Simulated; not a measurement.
# YSi2Pt2, r2SCAN with spin-orbit coupling: a self-consistent calculation at fixed positions

Program: an electronic-structure code (development build), plane waves with its own PAW datasets. The cell is strained, with displaced atoms. It was generated, and needn't be a real material.

## Input

Lengths are in Å, energies in eV and positions fractional. Keys for the starting density, mixing and convergence are left out.

```yaml
crystal:
  lattice:
    - [-0.085187, 3.953157, -0.008322]
    - [4.020743, -0.085187, 0.022918]
    - [1.940751, 1.943799, -4.890679]
  atoms:
    - { symbol: "Y", position: [0.064158, 0.995993, 0.001272] }
    - { symbol: Si, position: [0.375897, 0.388858, 0.257598] }
    - { symbol: Si, position: [0.613011, 0.630808, 0.733232] }
    - { symbol: Pt, position: [0.801757, 0.33, 0.455437] }
    - { symbol: Pt, position: [0.276651, 0.784048, 0.497764] }
kpoints:
  mp_grid: { grid: [5, 5, 4], shift: [0.5, 0.0, 0.5] }
magnetization:
  noncollinear: true
  spin_orbit: true
scf:
  occupations: { method: fermi_dirac }
hamiltonian:
  pseudopotentials: { kind: paw_fr }
  xc: r2scan
basis:
  ecutwfc: 500
```

## Result

- Free energy: -30159.9457 eV per cell, -6031.9891 eV per atom (its zero depends on the PAW datasets)
- Energy extrapolated to zero smearing: -30159.9092 eV per cell
- Valence electrons: 55
- k-points at the start of the run: 50
- Spin: spinor wavefunctions, with every site's spin moment under 0.01 μB

Electrons near each atom are the smooth valence density's integral over a sphere (radii in Å: Y 1.40, Si 1.40, Pt 1.40). The spheres may overlap, only waves up to 11 Å⁻¹ are summed, and the values aren't ionic charges.

| Atom | Electrons |
|---|---|
| Y 1 | 8.98 |
| Si 2 | 4.67 |
| Si 3 | 4.39 |
| Pt 4 | 17.75 |
| Pt 5 | 17.69 |

Long-wave Fourier components of the smooth valence density, as the integral over the cell of the density times exp(-iG·r), in electrons:

| h k l | d, Å | Re | Im |
|---|---|---|---|
| 0 0 1 | 4.898 | -21.2 | -4.37 |
| 0 1 0 | 3.732 | 0.46 | 1.65 |
| 0 1 1 | 3.703 | 4.56 | 0.14 |
| 1 0 1 | 3.668 | 5.14 | -2.90 |
| 1 0 0 | 3.659 | 5.33 | -3.15 |
| 1 -1 0 | 2.879 | -14.3 | -4.23 |
| 1 1 1 | 2.759 | -12.0 | 7.20 |
| 0 1 -1 | 2.548 | 9.54 | -2.37 |
| 1 0 2 | 2.521 | 1.36 | -1.76 |
| 0 1 2 | 2.520 | 7.34 | -0.10 |
| 1 0 -1 | 2.512 | 1.12 | -0.11 |
| 1 -1 1 | 2.494 | 20.4 | 2.71 |
| 1 -1 -1 | 2.470 | 21.1 | -2.26 |
| 0 0 2 | 2.449 | 18.9 | 4.73 |

This state isn't known to be the ground state.
